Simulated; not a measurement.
# Al4Cu2Mg2, r2SCAN: a self-consistent calculation at fixed positions

Program: an electronic-structure code (development build), plane waves with its own PAW datasets. The cell is strained, with displaced atoms. It was generated, and needn't be a real material.

## Input

Lengths are in Å, energies in eV and positions fractional. Keys for the starting density, mixing and convergence are left out.

```yaml
crystal:
  lattice:
    - [3.856793, -0.008207, -0.035214]
    - [1.937873, -4.534277, -0.000433]
    - [0.062529, 0.026411, -7.077925]
  atoms:
    - { symbol: Al, position: [0.351378, 0.335278, 0.951178] }
    - { symbol: Al, position: [0.660637, 0.71005, 0.403242] }
    - { symbol: Al, position: [0.565906, 0.76662, 0.03705] }
    - { symbol: Al, position: [0.399957, 0.266769, 0.55009] }
    - { symbol: Cu, position: [0.689871, 0.481295, 0.740229] }
    - { symbol: Cu, position: [0.173598, 0.580886, 0.244135] }
    - { symbol: Mg, position: [0.059395, 0.814922, 0.714416] }
    - { symbol: Mg, position: [0.933671, 0.079494, 0.217349] }
kpoints:
  mp_grid: { grid: [5, 4, 3], shift: [0.0, 0.0, 0.5] }
magnetization:
  spin_polarized: false
scf:
  occupations: { method: cold, width: 0.0538 }
  lower_state_search: "off"
hamiltonian:
  pseudopotentials: { kind: paw }
  xc: r2scan
basis:
  ecutwfc: 500
```

## Result

- Free energy: -19276.2436 eV per cell, -2409.5305 eV per atom (its zero depends on the PAW datasets)
- Energy extrapolated to zero smearing: -19276.2430 eV per cell
- Valence electrons: 70
- k-points at the start of the run: 31
- Spin: not polarised

Electrons near each atom are the smooth valence density's integral over a sphere (radii in Å: Al 1.40, Cu 1.40, Mg 1.40). The spheres may overlap, only waves up to 11 Å⁻¹ are summed, and the values aren't ionic charges.

| Atom | Electrons |
|---|---|
| Al 1 | 2.34 |
| Al 2 | 2.50 |
| Al 3 | 2.37 |
| Al 4 | 2.19 |
| Cu 5 | 19.03 |
| Cu 6 | 19.15 |
| Mg 7 | 9.15 |
| Mg 8 | 9.18 |

Long-wave Fourier components of the smooth valence density, as the integral over the cell of the density times exp(-iG·r), in electrons:

| h k l | d, Å | Re | Im |
|---|---|---|---|
| 0 0 1 | 7.077 | -0.25 | -0.51 |
| 0 1 0 | 4.530 | -21.9 | 10.1 |
| 0 1 -1 | 3.829 | 0.59 | 4.08 |
| 0 1 1 | 3.802 | 1.57 | -7.37 |
| 1 1 0 | 3.554 | 18.9 | 6.88 |
| 1 0 0 | 3.543 | 12.8 | 0.84 |
| 0 0 2 | 3.538 | -42.3 | -8.96 |
| 1 1 1 | 3.193 | 21.8 | 4.77 |
| 1 0 1 | 3.193 | -20.8 | -12.9 |
| 1 1 -1 | 3.159 | -21.7 | -4.85 |
| 1 0 -1 | 3.143 | 21.3 | 11.8 |
| 0 1 -2 | 2.799 | 16.5 | -6.88 |
| 0 1 2 | 2.778 | 19.5 | -9.13 |
| 1 0 2 | 2.528 | -12.0 | -5.67 |

This state isn't known to be the ground state.
